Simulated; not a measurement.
# Mg3TbCu2Na2Te2, a composed functional: a self-consistent calculation at fixed positions

Program: an electronic-structure code (development build), plane waves with its own PAW datasets. The cell is a stack of two films. It was generated, and needn't be a real material.

## Input

Lengths are in Å, energies in eV and positions fractional. Keys for the starting density, mixing and convergence are left out.

```yaml
crystal:
  lattice:
    - [7.153966, 0.0653, 0.141924]
    - [-0.043239, -4.718697, 0.084093]
    - [0.151601, -0.135658, 7.635155]
  atoms:
    - { symbol: Mg, position: [0.828492, 0.307552, 0.195465] }
    - { symbol: Tb, position: [0.319078, 0.298583, 0.184333] }
    - { symbol: Mg, position: [0.56656, 0.81488, 0.181057] }
    - { symbol: Mg, position: [0.079071, 0.774019, 0.180236] }
    - { symbol: Cu, position: [0.812228, 0.210818, 0.814877] }
    - { symbol: Cu, position: [0.82674, 0.746413, 0.540658] }
    - { symbol: Na, position: [0.477224, 0.23978, 0.548383] }
    - { symbol: Na, position: [0.165677, 0.729771, 0.802005] }
    - { symbol: Te, position: [0.039858, 0.23378, 0.55483] }
    - { symbol: Te, position: [0.579444, 0.731196, 0.793503] }
kpoints:
  mp_grid: { grid: [3, 4, 3], shift: [0.0, 0.5, 0.0] }
magnetization:
  spin_polarized: false
scf:
  occupations: { method: fermi_dirac, width: 0.0649 }
  lower_state_search: "off"
hamiltonian:
  pseudopotentials: { kind: paw }
  xc: { exchange: { rpbe: 0.81, slater: 0.19 }, correlation: pbe }
basis:
  ecutwfc: 420
```

## Result

- Free energy: -45730.3952 eV per cell, -4573.0395 eV per atom (its zero depends on the PAW datasets)
- Energy extrapolated to zero smearing: -45730.1068 eV per cell
- Valence electrons: 137
- k-points at the start of the run: 18
- Spin: not polarised

Electrons near each atom are the smooth valence density's integral over a sphere (radii in Å: Mg 1.40, Tb 1.40, Cu 1.40, Na 1.40, Te 1.40). The spheres may overlap, only waves up to 11 Å⁻¹ are summed, and the values aren't ionic charges.

| Atom | Electrons |
|---|---|
| Mg 1 | 8.86 |
| Tb 2 | 16.94 |
| Mg 3 | 8.93 |
| Mg 4 | 8.97 |
| Cu 5 | 18.26 |
| Cu 6 | 18.28 |
| Na 7 | 8.27 |
| Na 8 | 8.28 |
| Te 9 | 14.16 |
| Te 10 | 14.15 |

Long-wave Fourier components of the smooth valence density, as its integral over the cell times exp(-iG·r), in electrons:

| h k l | d, Å | Re | Im |
|---|---|---|---|
| 0 0 1 | 7.627 | -7.53 | 9.16 |
| 1 0 0 | 7.149 | 9.35 | 19.6 |
| 1 0 1 | 5.324 | -36.1 | -3.05 |
| 1 0 -1 | 5.114 | 10.3 | -13.4 |
| 0 1 0 | 4.716 | 0.17 | -5.65 |
| 0 1 1 | 4.077 | -8.25 | 4.46 |
| 1 -1 0 | 3.972 | 8.75 | 11.7 |
| 0 1 -1 | 3.948 | 5.83 | -4.52 |
| 1 1 0 | 3.902 | -6.10 | -1.40 |
| 0 0 2 | 3.813 | -23.3 | -24.3 |
| 2 0 0 | 3.574 | -4.71 | 9.62 |
| 1 1 1 | 3.549 | 31.5 | 12.6 |
| 1 -1 -1 | 3.535 | -7.19 | 18.7 |
| 1 -1 1 | 3.511 | -34.8 | 0.39 |

This state isn't known to be the ground state.
